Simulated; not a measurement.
# Au2TmIn, a composed functional: a self-consistent calculation at fixed positions

Program: an electronic-structure code (development build), plane waves with its own PAW datasets. The cell is strained, with displaced atoms. It was generated, and needn't be a real material.

## Input

Lengths are in Å, energies in eV and positions fractional. Keys for the starting density, mixing and convergence are left out.

```yaml
crystal:
  lattice:
    - [0.001743, 3.40875, 3.409628]
    - [3.389658, 0.00368, 3.407692]
    - [3.384763, 3.401919, 0.008575]
  atoms:
    - { symbol: Au, position: [0.245248, 0.238423, 0.323329] }
    - { symbol: Au, position: [0.769632, 0.820145, 0.711668] }
    - { symbol: Tm, position: [0.536439, 0.535731, 0.438955] }
    - { symbol: In, position: [0.034842, 0.995709, 0.989284] }
kpoints:
  mp_grid: { grid: [5, 5, 5], shift: [0.5, 0.0, 0.0] }
magnetization:
  spin_polarized: false
scf:
  occupations: { method: fermi_dirac }
  lower_state_search: standard
hamiltonian:
  pseudopotentials: { kind: paw }
  xc: { exchange: r2scan, correlation: pbesol }
basis:
  ecutwfc: 500
```

## Result

- Free energy: -44911.2477 eV per cell, -11227.8119 eV per atom (its zero depends on the PAW datasets)
- Energy extrapolated to zero smearing: -44911.0881 eV per cell
- Valence electrons: 74
- k-points at the start of the run: 63
- Spin: not polarised

Electrons near each atom are the smooth valence density's integral over a sphere (radii in Å: Au 1.40, Tm 1.40, In 1.40). The spheres may overlap, only waves up to 11 Å⁻¹ are summed, and the values aren't ionic charges.

| Atom | Electrons |
|---|---|
| Au 1 | 18.04 |
| Au 2 | 18.02 |
| Tm 3 | 21.08 |
| In 4 | 11.59 |

Long-wave Fourier components of the smooth valence density, as the integral over the cell of the density times exp(-iG·r), in electrons:

| h k l | d, Å | Re | Im |
|---|---|---|---|
| 1 1 1 | 3.929 | -8.34 | -0.08 |
| 1 0 0 | 3.926 | -6.36 | 2.00 |
| 0 1 0 | 3.924 | -1.23 | 2.94 |
| 0 0 1 | 3.916 | -17.2 | -5.07 |
| 1 1 0 | 3.404 | -0.55 | -3.39 |
| 1 0 1 | 3.404 | 0.21 | 5.27 |
| 0 1 1 | 3.386 | 0.24 | 11.0 |
| 2 1 1 | 2.411 | 35.9 | -13.1 |
| 0 1 -1 | 2.403 | 32.3 | -9.12 |
| 1 2 1 | 2.403 | 34.6 | -13.6 |
| 1 -1 0 | 2.402 | 37.4 | 0.97 |
| 1 1 2 | 2.399 | 34.5 | -3.68 |
| 1 0 -1 | 2.398 | 33.7 | -8.43 |
| 2 2 1 | 2.054 | -1.72 | 1.93 |

This state isn't known to be the ground state. Spin polarisation was switched off, and a magnetic state may lie much lower.
